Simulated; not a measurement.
# TaS2Pb, PBE: a self-consistent calculation at fixed positions

Program: an electronic-structure code (development build), plane waves with its own PAW datasets. The cell is a known structure type with other elements put in, then strained and with its atoms displaced. It was generated, and needn't be a real material.

## Input

Lengths are in Å, energies in eV and positions fractional. Keys for the starting density, mixing and convergence are left out.

```yaml
crystal:
  lattice:
    - [3.370339, -0.030019, 0.140169]
    - [-1.711167, 2.896353, -0.017978]
    - [0.380982, 0.163537, 9.13747]
  atoms:
    - { symbol: Ta, position: [0.327176, 0.654947, 0.499442] }
    - { symbol: S, position: [0.005692, 0.008865, 0.307712] }
    - { symbol: S, position: [0.961996, 0.965541, 0.696872] }
    - { symbol: Pb, position: [0.010509, 0.993072, 0.000214] }
kpoints:
  mp_grid: { grid: [6, 6, 2], shift: [0.5, 0.0, 0.5] }
magnetization:
  spin_polarized: false
scf:
  occupations: { method: fermi_dirac, width: 0.0157 }
  lower_state_search: "off"
hamiltonian:
  pseudopotentials: { kind: paw }
  xc: pbe
basis:
  ecutwfc: 420
```

## Result

- Free energy: -23645.5349 eV per cell, -5911.3837 eV per atom (its zero depends on the PAW datasets)
- Energy extrapolated to zero smearing: -23645.5342 eV per cell
- Valence electrons: 39
- k-points at the start of the run: 36
- Spin: not polarised

Electrons near each atom are the smooth valence density's integral over a sphere (radii in Å: Ta 1.40, S 1.32, Pb 1.40). The spheres may overlap, only waves up to 11 Å⁻¹ are summed, and the values aren't ionic charges.

| Atom | Electrons |
|---|---|
| Ta 1 | 11.00 |
| S 2 | 5.38 |
| S 3 | 5.35 |
| Pb 4 | 11.98 |

Long-wave Fourier components of the smooth valence density, as the integral over the cell of the density times exp(-iG·r), in electrons:

| h k l | d, Å | Re | Im |
|---|---|---|---|
| 0 0 1 | 9.109 | -2.81 | 0.00 |
| 0 0 2 | 4.554 | 13.1 | 0.22 |
| 0 0 3 | 3.036 | 5.75 | -0.31 |
| 1 -1 0 | 2.929 | 9.23 | 4.87 |
| 0 1 0 | 2.880 | 8.39 | 5.77 |
| 1 0 0 | 2.878 | 8.97 | -5.41 |
| 1 -1 1 | 2.833 | 8.22 | -6.10 |
| 1 0 1 | 2.818 | 7.57 | 4.63 |
| 0 1 1 | 2.775 | 8.07 | -4.67 |
| 1 -1 -1 | 2.745 | 7.92 | -5.88 |
| 0 1 -1 | 2.717 | 8.95 | -4.48 |
| 1 0 -1 | 2.676 | 8.30 | 4.37 |
| 1 0 2 | 2.538 | 1.22 | -5.18 |
| 1 -1 2 | 2.526 | 0.79 | 3.86 |

This state isn't known to be the ground state.
